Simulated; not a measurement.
# FeSnCu2S4, r2SCAN with spin-orbit coupling: a self-consistent calculation at fixed positions

Program: an electronic-structure code (development build), plane waves with its own PAW datasets. The cell is strained, with displaced atoms. It was generated, and needn't be a real material.

## Input

Lengths are in Å, energies in eV and positions fractional. Keys for the starting density, mixing and convergence are left out.

```yaml
crystal:
  lattice:
    - [-0.027968, 5.347537, -0.066282]
    - [5.355063, -0.027968, 0.094848]
    - [2.570393, 2.724884, -5.14459]
  atoms:
    - { symbol: Fe, position: [0.984327, 0.957216, 0.012616], spin: 4, spin_axis: [-0.463, -0.73161, 0.50039] }
    - { symbol: Sn, position: [0.489825, 0.530894, 0.984563] }
    - { symbol: Cu, position: [0.237282, 0.819762, 0.459405], spin: 1, spin_axis: [-0.463, -0.73161, 0.50039] }
    - { symbol: Cu, position: [0.774342, 0.274205, 0.447613], spin: 1, spin_axis: [-0.463, -0.73161, 0.50039] }
    - { symbol: S, position: [0.411798, 0.384761, 0.734693] }
    - { symbol: S, position: [0.615017, 0.099445, 0.236854] }
    - { symbol: S, position: [0.839251, 0.87698, 0.787584] }
    - { symbol: S, position: [0.086754, 0.616353, 0.277052] }
kpoints:
  mp_grid: { grid: [4, 4, 4], shift: [0.0, 0.5, 0.0] }
magnetization:
  noncollinear: true
  spin_orbit: true
scf:
  occupations: { method: fermi_dirac }
hamiltonian:
  pseudopotentials: { kind: paw_fr }
  xc: r2scan
basis:
  ecutwfc: 500
```

## Result

- Free energy: -27395.5111 eV per cell, -3424.4389 eV per atom (its zero depends on the PAW datasets)
- Energy extrapolated to zero smearing: -27395.5028 eV per cell
- Valence electrons: 92
- k-points at the start of the run: 64
- Spin: spinor wavefunctions
- Total spin moment of the cell: about (-1.8, -2.9, 2.0) μB

Electrons near each atom are the smooth valence density's integral over a sphere (radii in Å: Fe 1.40, Sn 1.40, Cu 1.40, S 1.32). The spheres may overlap, only waves up to 11 Å⁻¹ are summed, and the values aren't ionic charges. The spin moments are the program's own, under a smooth weight round each atom that overlaps its neighbours', so an atom can show some of a neighbour's spin and they needn't add up to the total.

| Atom | Electrons | Spin moment (x, y, z), μB |
|---|---|---|
| Fe 1 | 15.82 | -1.40, -2.22, 1.52 |
| Sn 2 | 12.77 | -0.01, -0.02, 0.01 |
| Cu 3 | 18.90 | -0.04, -0.07, 0.05 |
| Cu 4 | 18.93 | -0.05, -0.07, 0.05 |
| S 5 | 5.54 | -0.03, -0.05, 0.04 |
| S 6 | 5.73 | -0.06, -0.09, 0.06 |
| S 7 | 5.85 | -0.08, -0.12, 0.08 |
| S 8 | 5.84 | -0.05, -0.08, 0.06 |

Long-wave Fourier components of the smooth valence density, as the integral over the cell of the density times exp(-iG·r), in electrons:

| h k l | d, Å | Re | Im |
|---|---|---|---|
| 0 0 1 | 5.155 | -7.56 | -9.97 |
| 0 1 0 | 4.821 | 7.34 | 4.81 |
| 1 0 1 | 4.795 | -0.20 | -2.29 |
| 1 0 0 | 4.699 | 5.82 | 2.53 |
| 0 1 1 | 4.683 | -1.19 | 3.30 |
| 1 -1 0 | 3.801 | -8.08 | -7.65 |
| 1 1 1 | 3.764 | -10.2 | 6.93 |
| 1 -1 1 | 3.124 | 44.0 | 26.6 |
| 1 1 0 | 3.051 | 45.4 | 4.07 |
| 1 1 2 | 3.029 | 47.4 | -0.35 |
| 1 -1 -1 | 2.999 | 48.1 | -10.7 |
| 0 1 -1 | 2.940 | 1.32 | 8.36 |
| 1 0 2 | 2.924 | 4.73 | -1.03 |
| 1 0 -1 | 2.859 | -0.57 | 5.68 |

This state isn't known to be the ground state.
